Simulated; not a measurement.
# O8Mg2Li4Si2, a composed functional: a self-consistent calculation at fixed positions

Program: an electronic-structure code (development build), plane waves with its own PAW datasets. The cell is a known structure type with other elements put in, at an estimated volume. It was generated, and needn't be a real material.

## Input

Lengths are in Å, energies in eV and positions fractional. Keys for the starting density, mixing and convergence are left out.

```yaml
crystal:
  lattice:
    - [6.622314, 0.0, 0.0]
    - [0.0, 5.177016, 0.0]
    - [0.002596, 0.0, 4.965555]
  atoms:
    - { symbol: O, position: [0.71678, 0.60026, 0.43548] }
    - { symbol: O, position: [0.21678, 0.39974, 0.93548] }
    - { symbol: O, position: [0.27791, 0.71452, 0.31204] }
    - { symbol: O, position: [0.77791, 0.28548, 0.81204] }
    - { symbol: Mg, position: [0.0, 0.18612, 0.0] }
    - { symbol: Mg, position: [0.5, 0.81388, 0.5] }
    - { symbol: O, position: [0.93827, 0.21182, 0.36245] }
    - { symbol: O, position: [0.43827, 0.78818, 0.86245] }
    - { symbol: O, position: [0.55832, 0.15553, 0.42645] }
    - { symbol: O, position: [0.05832, 0.84447, 0.92645] }
    - { symbol: Li, position: [0.49469, 0.18565, 0.98922] }
    - { symbol: Li, position: [0.99469, 0.81435, 0.48922] }
    - { symbol: Li, position: [0.7499, 0.6718, 0.98468] }
    - { symbol: Li, position: [0.2499, 0.3282, 0.48468] }
    - { symbol: Si, position: [0.24768, 0.68748, 0.00561] }
    - { symbol: Si, position: [0.74768, 0.31252, 0.50561] }
kpoints:
  mp_grid: { grid: [3, 4, 4], shift: [0.5, 0.0, 0.0] }
magnetization:
  spin_polarized: false
scf:
  occupations: { method: methfessel_paxton, width: 0.0715 }
  lower_state_search: "off"
hamiltonian:
  pseudopotentials: { kind: paw }
  xc: { exchange: r2scan, correlation: pbe }
basis:
  ecutwfc: 500
```

## Result

- Free energy: -10521.9645 eV per cell, -657.6228 eV per atom (its zero depends on the PAW datasets)
- Energy extrapolated to zero smearing: -10521.9645 eV per cell
- Valence electrons: 88
- k-points at the start of the run: 21
- Spin: not polarised

Electrons near each atom are the smooth valence density's integral over a sphere (radii in Å: O 0.95, Mg 1.40, Li 1.40, Si 1.40). The spheres may overlap, only waves up to 11 Å⁻¹ are summed, and the values aren't ionic charges.

| Atom | Electrons |
|---|---|
| O 1 | 6.00 |
| O 2 | 6.00 |
| O 3 | 6.02 |
| O 4 | 6.02 |
| Mg 5 | 10.83 |
| Mg 6 | 10.83 |
| O 7 | 6.01 |
| O 8 | 6.01 |
| O 9 | 6.00 |
| O 10 | 6.00 |
| Li 11 | 2.83 |
| Li 12 | 2.83 |
| Li 13 | 2.68 |
| Li 14 | 2.68 |
| Si 15 | 9.08 |
| Si 16 | 9.08 |

Long-wave Fourier components of the smooth valence density, as its integral over the cell times exp(-iG·r), in electrons:

| h k l | d, Å | Re | Im |
|---|---|---|---|
| 0 1 0 | 5.177 | 1.85 | 0.00 |
| 1 1 0 | 4.079 | 10.6 | -15.2 |
| 1 -1 0 | 4.079 | -10.6 | 15.2 |
| 1 0 1 | 3.974 | 15.5 | -11.7 |
| 1 0 -1 | 3.972 | 18.2 | -10.1 |
| 0 1 1 | 3.584 | 0.29 | -7.00 |
| 0 1 -1 | 3.584 | -0.29 | -7.00 |
| 2 0 0 | 3.311 | 8.66 | -0.10 |
| 1 1 1 | 3.152 | 6.37 | 2.38 |
| 1 -1 1 | 3.152 | 6.37 | 2.38 |
| 1 1 -1 | 3.151 | 4.97 | 3.32 |
| 1 -1 -1 | 3.151 | 4.97 | 3.32 |
| 2 1 0 | 2.789 | 22.7 | 0.51 |
| 2 -1 0 | 2.789 | 22.7 | 0.51 |

This state isn't known to be the ground state.
